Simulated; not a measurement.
# C2PtRb2, a composed functional with spin-orbit coupling: a self-consistent calculation at fixed positions

Program: an electronic-structure code (development build), plane waves with its own PAW datasets. The cell is strained, with displaced atoms. It was generated, and needn't be a real material.

## Input

Lengths are in Å, energies in eV and positions fractional. Keys for the starting density, mixing and convergence are left out.

```yaml
crystal:
  lattice:
    - [5.10332, -0.014911, -0.015403]
    - [-2.564573, 4.552443, 0.024523]
    - [-0.014989, 0.018902, 5.246676]
  atoms:
    - { symbol: C, position: [0.01922, 0.994089, 0.381486] }
    - { symbol: C, position: [0.024969, 0.007851, 0.624934] }
    - { symbol: Pt, position: [0.956103, 0.974628, 0.00754] }
    - { symbol: Rb, position: [0.336906, 0.672919, 0.291285] }
    - { symbol: Rb, position: [0.664041, 0.32402, 0.699375] }
kpoints:
  mp_grid: { grid: [2, 2, 2], shift: [0, 0, 0] }
magnetization:
  noncollinear: true
  spin_orbit: true
scf:
  occupations: { method: fermi_dirac }
hamiltonian:
  pseudopotentials: { kind: paw_fr }
  xc: { exchange: pbesol, correlation: pbesol, exx: { coeff: 0.309 } }
basis:
  ecutwfc: 420
```

## Result

The hybrid ran on the mesh above. Its free energy and density were then corrected to a 4×4×4 mesh, by adding the change that a PBEsol run showed between the two meshes.

- Free energy: -19406.0040 eV per cell, -3881.2008 eV per atom (its zero depends on the PAW datasets)
- Valence electrons: 44
- k-points at the start of the run: 8
- Spin: spinor wavefunctions, with every site's spin moment under 0.01 μB

Electrons near each atom are the smooth valence density's integral over a sphere (radii in Å: C 1.06, Pt 1.40, Rb 1.40). The spheres may overlap, only waves up to 11 Å⁻¹ are summed, and the values aren't ionic charges.

| Atom | Electrons |
|---|---|
| C 1 | 4.30 |
| C 2 | 4.27 |
| Pt 3 | 17.29 |
| Rb 4 | 7.50 |
| Rb 5 | 7.49 |

Long-wave Fourier components of the smooth valence density, as its integral over the cell times exp(-iG·r), in electrons:

| h k l | d, Å | Re | Im |
|---|---|---|---|
| 0 0 1 | 5.247 | 6.53 | -0.73 |
| 0 1 0 | 4.545 | 15.1 | 2.20 |
| 1 -1 0 | 4.461 | 14.2 | 0.90 |
| 1 0 0 | 4.439 | 13.8 | 3.04 |
| 0 1 1 | 3.448 | 18.1 | 1.85 |
| 0 1 -1 | 3.423 | 0.86 | 2.58 |
| 1 -1 -1 | 3.413 | 1.77 | 2.68 |
| 1 0 -1 | 3.391 | 17.0 | 4.01 |
| 1 0 1 | 3.386 | 1.55 | 3.16 |
| 1 -1 1 | 3.384 | 17.5 | 1.58 |
| 0 0 2 | 2.623 | 4.05 | -1.27 |
| 1 -2 0 | 2.612 | 19.9 | -1.04 |
| 1 1 0 | 2.599 | 18.9 | 3.42 |
| 2 -1 0 | 2.552 | 18.4 | 2.38 |

This state isn't known to be the ground state.
